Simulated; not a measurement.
# CuGe2, r2SCAN with spin-orbit coupling: a self-consistent calculation at fixed positions

Program: an electronic-structure code (development build), plane waves with its own PAW datasets. The cell is a known structure type with other elements put in, then strained and with its atoms displaced. It was generated, and needn't be a real material.

## Input

Lengths are in Å, energies in eV and positions fractional. Keys for the starting density, mixing and convergence are left out.

```yaml
crystal:
  lattice:
    - [3.53665, 0.006419, -0.006756]
    - [-1.762766, 3.062451, -0.009392]
    - [-0.007303, -0.015939, 3.846149]
  atoms:
    - { symbol: Cu, position: [0.029381, 0.998335, 0.012887], spin: 1, spin_axis: [-0.0019, -0.00414, 0.99999] }
    - { symbol: Ge, position: [0.33958, 0.708175, 0.450275] }
    - { symbol: Ge, position: [0.626065, 0.313308, 0.428157] }
kpoints:
  mp_grid: { grid: [6, 6, 5], shift: [0.0, 0.5, 0.5] }
magnetization:
  noncollinear: true
  spin_orbit: true
scf:
  occupations: { method: fermi_dirac, width: 0.075 }
hamiltonian:
  pseudopotentials: { kind: paw_fr }
  xc: r2scan
basis:
  ecutwfc: 500
```

## Result

- Free energy: -15223.7252 eV per cell, -5074.5751 eV per atom (its zero depends on the PAW datasets)
- Energy extrapolated to zero smearing: -15223.7146 eV per cell
- Valence electrons: 47
- k-points at the start of the run: 180
- Spin: spinor wavefunctions, with every site's spin moment under 0.01 μB

Electrons near each atom are the smooth valence density's integral over a sphere (radii in Å: Cu 1.40, Ge 1.40). The spheres may overlap, only waves up to 11 Å⁻¹ are summed, and the values aren't ionic charges.

| Atom | Electrons |
|---|---|
| Cu 1 | 18.60 |
| Ge 2 | 14.39 |
| Ge 3 | 14.43 |

Long-wave Fourier components of the smooth valence density, as its integral over the cell times exp(-iG·r), in electrons:

| h k l | d, Å | Re | Im |
|---|---|---|---|
| 0 0 1 | 3.846 | -4.30 | -9.45 |
| 1 0 0 | 3.068 | 2.28 | -4.05 |
| 0 1 0 | 3.066 | 8.35 | 0.58 |
| 1 -1 0 | 3.059 | 3.96 | -4.74 |
| 1 0 -1 | 2.407 | 22.2 | -3.91 |
| 0 1 -1 | 2.407 | 18.9 | -1.61 |
| 1 -1 1 | 2.395 | 19.3 | 0.68 |
| 1 -1 -1 | 2.393 | 22.7 | -3.50 |
| 1 0 1 | 2.390 | 22.5 | 1.88 |
| 0 1 1 | 2.388 | 17.0 | 0.37 |
| 0 0 2 | 1.923 | 21.1 | 7.88 |
| 1 1 0 | 1.772 | 22.4 | -1.29 |
| 2 -1 0 | 1.768 | 22.0 | -0.20 |
| 1 -2 0 | 1.767 | 22.2 | 0.92 |

This state isn't known to be the ground state.
